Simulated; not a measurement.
# O8Cd4Sn2, r2SCAN: a self-consistent calculation at fixed positions

Program: an electronic-structure code (development build), plane waves with its own PAW datasets. The cell is a slab in vacuum. It was generated, and needn't be a real material.

## Input

Lengths are in Å, energies in eV and positions fractional. Keys for the starting density, mixing and convergence are left out.

```yaml
crystal:
  lattice:
    - [10.421577, 0.0, 0.0]
    - [-0.248701, -5.479663, 0.0]
    - [0.0, 0.0, 11.346908]
  atoms:
    - { symbol: O, position: [0.344163, 0.358886, 0.087193] }
    - { symbol: O, position: [0.778743, 0.592746, 0.235911] }
    - { symbol: O, position: [0.234426, 0.864011, 0.112194] }
    - { symbol: O, position: [0.890573, 0.112047, 0.21049] }
    - { symbol: Cd, position: [0.397527, 0.037147, 0.208206] }
    - { symbol: Cd, position: [0.724551, 0.932747, 0.108847] }
    - { symbol: Cd, position: [0.275704, 0.544479, 0.24429] }
    - { symbol: Cd, position: [0.84972, 0.429683, 0.070688] }
    - { symbol: Sn, position: [0.062537, 0.990157, 0.163916] }
    - { symbol: Sn, position: [0.516778, 0.498002, 0.031858] }
    - { symbol: O, position: [0.058641, 0.218068, 0.019752] }
    - { symbol: O, position: [0.965098, 0.780428, 0.040067] }
    - { symbol: O, position: [0.517694, 0.694985, 0.173628] }
    - { symbol: O, position: [0.613867, 0.27849, 0.141129] }
kpoints:
  mp_grid: { grid: [2, 4, 1], shift: [0.0, 0.5, 0.0] }
magnetization:
  spin_polarized: false
scf:
  occupations: { method: fermi_dirac, width: 0.0853 }
  lower_state_search: "off"
hamiltonian:
  pseudopotentials: { kind: paw }
  xc: r2scan
basis:
  ecutwfc: 500
```

## Result

- Free energy: -49680.0314 eV per cell, -3548.5737 eV per atom (its zero depends on the PAW datasets)
- Energy extrapolated to zero smearing: -49679.8765 eV per cell
- Valence electrons: 156
- k-points at the start of the run: 4
- Spin: not polarised

Electrons near each atom are the smooth valence density's integral over a sphere (radii in Å: O 0.95, Cd 1.40, Sn 1.40). The spheres may overlap, only waves up to 11 Å⁻¹ are summed, and the values aren't ionic charges.

| Atom | Electrons |
|---|---|
| O 1 | 5.60 |
| O 2 | 5.31 |
| O 3 | 5.54 |
| O 4 | 5.55 |
| Cd 5 | 18.59 |
| Cd 6 | 18.53 |
| Cd 7 | 18.57 |
| Cd 8 | 18.55 |
| Sn 9 | 12.50 |
| Sn 10 | 12.59 |
| O 11 | 5.41 |
| O 12 | 5.50 |
| O 13 | 5.61 |
| O 14 | 5.54 |

Long-wave Fourier components of the smooth valence density, as its integral over the cell times exp(-iG·r), in electrons:

| h k l | d, Å | Re | Im |
|---|---|---|---|
| 0 0 1 | 11.347 | 87.6 | -103 |
| 1 0 0 | 10.411 | -7.14 | 2.97 |
| 1 0 1 | 7.671 | -6.14 | 26.9 |
| 1 0 -1 | 7.671 | 9.52 | 7.66 |
| 0 0 2 | 5.673 | -13.8 | -83.8 |
| 0 1 0 | 5.480 | -0.86 | 0.14 |
| 2 0 0 | 5.205 | -10.5 | 25.8 |
| 1 0 2 | 4.982 | 27.6 | 29.0 |
| 1 0 -2 | 4.982 | -1.48 | 24.7 |
| 1 -1 0 | 4.942 | 7.31 | 2.59 |
| 0 1 1 | 4.934 | 1.47 | -11.8 |
| 0 1 -1 | 4.934 | -6.03 | 3.89 |
| 1 1 0 | 4.761 | 9.53 | -2.35 |
| 2 0 1 | 4.731 | 25.0 | 24.5 |

This state isn't known to be the ground state.
